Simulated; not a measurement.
# O6Bi2Ag2, r2SCAN: a self-consistent calculation at fixed positions

Program: an electronic-structure code (development build), plane waves with its own PAW datasets. The cell is disordered. It was generated, and needn't be a real material. It carries a charge of +1 e.

## Input

Lengths are in Å, energies in eV and positions fractional. Keys for the starting density, mixing and convergence are left out.

```yaml
crystal:
  lattice:
    - [5.446622, -0.803111, -0.329424]
    - [-0.430875, 6.561221, -0.153035]
    - [-0.426751, 0.600779, 4.671947]
  atoms:
    - { symbol: O, position: [0.104681, 0.912818, 0.150513] }
    - { symbol: O, position: [0.867136, 0.348142, 0.455305] }
    - { symbol: O, position: [0.920405, 0.603775, 0.099784] }
    - { symbol: O, position: [0.604717, 0.274923, 0.116677] }
    - { symbol: O, position: [0.279962, 0.118209, 0.675165] }
    - { symbol: O, position: [0.444766, 0.02882, 0.354083] }
    - { symbol: Bi, position: [0.568854, 0.622695, 0.384602] }
    - { symbol: Bi, position: [0.675252, 0.962314, 0.867626] }
    - { symbol: Ag, position: [0.143095, 0.308365, 0.047102] }
    - { symbol: Ag, position: [0.132556, 0.723726, 0.655338] }
kpoints:
  mp_grid: { grid: [4, 3, 4], shift: [0.0, 0.0, 0.0] }
magnetization:
  spin_polarized: false
scf:
  occupations: { method: fermi_dirac }
  lower_state_search: "off"
hamiltonian:
  pseudopotentials: { kind: paw }
  xc: r2scan
total_charge: 1
basis:
  ecutwfc: 500
```

## Result

- Free energy: -43426.5075 eV per cell, -4342.6507 eV per atom (its zero depends on the PAW datasets)
- Energy extrapolated to zero smearing: -43426.3980 eV per cell
- Valence electrons: 103
- k-points at the start of the run: 26
- Spin: not polarised

Electrons near each atom are the smooth valence density's integral over a sphere (radii in Å: O 0.95, Bi 1.40, Ag 1.40). The spheres may overlap, only waves up to 11 Å⁻¹ are summed, and the values aren't ionic charges.

| Atom | Electrons |
|---|---|
| O 1 | 5.27 |
| O 2 | 5.24 |
| O 3 | 5.29 |
| O 4 | 5.23 |
| O 5 | 5.27 |
| O 6 | 5.24 |
| Bi 7 | 12.44 |
| Bi 8 | 12.43 |
| Ag 9 | 17.67 |
| Ag 10 | 17.74 |

Long-wave Fourier components of the smooth valence density, as the integral over the cell of the density times exp(-iG·r), in electrons:

| h k l | d, Å | Re | Im |
|---|---|---|---|
| 0 1 0 | 6.413 | 0.11 | 3.90 |
| 1 0 0 | 5.335 | 7.78 | -10.3 |
| 0 0 1 | 4.649 | 6.00 | -2.44 |
| 1 -1 0 | 4.560 | -7.22 | -1.75 |
| 0 1 1 | 3.911 | -6.53 | -7.50 |
| 1 0 -1 | 3.794 | 2.73 | -6.72 |
| 1 1 0 | 3.758 | -11.7 | 0.28 |
| 0 1 -1 | 3.633 | 15.3 | -27.8 |
| 1 -1 -1 | 3.598 | 10.9 | 24.1 |
| 1 0 1 | 3.274 | 15.3 | 5.98 |
| 0 2 0 | 3.207 | -12.6 | -0.77 |
| 1 -2 0 | 3.019 | -15.6 | 5.32 |
| 1 1 -1 | 3.010 | -0.87 | 7.11 |
| 1 -1 1 | 2.995 | 7.31 | 1.88 |

This state isn't known to be the ground state.
